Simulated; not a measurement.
# Lu7Te2Pd2, a composed functional: a self-consistent calculation at fixed positions

Program: an electronic-structure code (development build), plane waves with its own PAW datasets. The cell matches entry 4344166 of the Crystallography Open Database, at 1.013 times its volume per atom.

## Input

Lengths are in Å, energies in eV and positions fractional. Keys for the starting density, mixing and convergence are left out.

```yaml
crystal:
  lattice:
    - [-1.95047117, 7.62793366, 4.744635]
    - [1.95047117, -7.62793366, 4.744635]
    - [1.95047117, 7.62793366, -4.744635]
  atoms:
    - { symbol: Lu, position: [0.0008, 0.0008, 0.0] }
    - { symbol: Te, position: [0.2673, 0.7673, 0.5] }
    - { symbol: Lu, position: [0.9094, 0.2657, 0.6437] }
    - { symbol: Lu, position: [0.622, 0.2657, 0.3563] }
    - { symbol: Pd, position: [0.696, 0.9325, 0.7635] }
    - { symbol: Pd, position: [0.169, 0.9325, 0.2365] }
    - { symbol: Lu, position: [0.3102, 0.6267, 0.6835] }
    - { symbol: Lu, position: [0.9432, 0.6267, 0.3165] }
    - { symbol: Lu, position: [0.2868, 0.4172, 0.8696] }
    - { symbol: Lu, position: [0.5476, 0.4172, 0.1304] }
    - { symbol: Te, position: [0.6611, 0.6611, 0.0] }
kpoints:
  mp_grid: { grid: [3, 5, 5], shift: [0.5, 0.0, 0.5] }
magnetization:
  spin_polarized: false
scf:
  occupations: { method: fermi_dirac }
  lower_state_search: "off"
hamiltonian:
  pseudopotentials: { kind: paw }
  xc: { exchange: pbe, correlation: pbe }
basis:
  ecutwfc: 420
```

## Result

- Free energy: -131041.4921 eV per cell, -11912.8629 eV per atom (its zero depends on the PAW datasets)
- Energy extrapolated to zero smearing: -131041.3529 eV per cell
- Valence electrons: 243
- k-points at the start of the run: 38
- Spin: not polarised

Electrons near each atom are the smooth valence density's integral over a sphere (radii in Å: Lu 1.40, Te 1.40, Pd 1.40). The spheres may overlap, only waves up to 11 Å⁻¹ are summed, and the values aren't ionic charges.

| Atom | Electrons |
|---|---|
| Lu 1 | 22.74 |
| Te 2 | 14.28 |
| Lu 3 | 22.82 |
| Lu 4 | 22.82 |
| Pd 5 | 17.40 |
| Pd 6 | 17.40 |
| Lu 7 | 22.88 |
| Lu 8 | 22.88 |
| Lu 9 | 22.87 |
| Lu 10 | 22.87 |
| Te 11 | 14.30 |

Long-wave Fourier components of the smooth valence density, as its integral over the cell times exp(-iG·r), in electrons:

| h k l | d, Å | Re | Im |
|---|---|---|---|
| 0 1 -1 | 8.058 | 5.11 | -1.68 |
| 1 0 0 | 8.058 | 5.11 | -1.68 |
| 1 -1 1 | 7.628 | -26.0 | 0.00 |
| 1 1 -1 | 4.745 | 2.25 | 16.2 |
| 1 -2 2 | 4.482 | 2.59 | -1.78 |
| 2 -1 1 | 4.482 | 2.59 | 1.78 |
| 0 2 -2 | 4.029 | -6.67 | -6.46 |
| 2 0 0 | 4.029 | -6.67 | -6.46 |
| 2 -2 2 | 3.814 | -9.11 | 0.00 |
| 0 0 1 | 3.779 | 8.32 | 0.00 |
| 1 -1 0 | 3.779 | 8.32 | 0.00 |
| 0 1 0 | 3.608 | -24.4 | 1.39 |
| 1 0 -1 | 3.608 | -24.4 | 1.39 |
| 0 1 -2 | 3.261 | 11.1 | 0.70 |

This state isn't known to be the ground state.
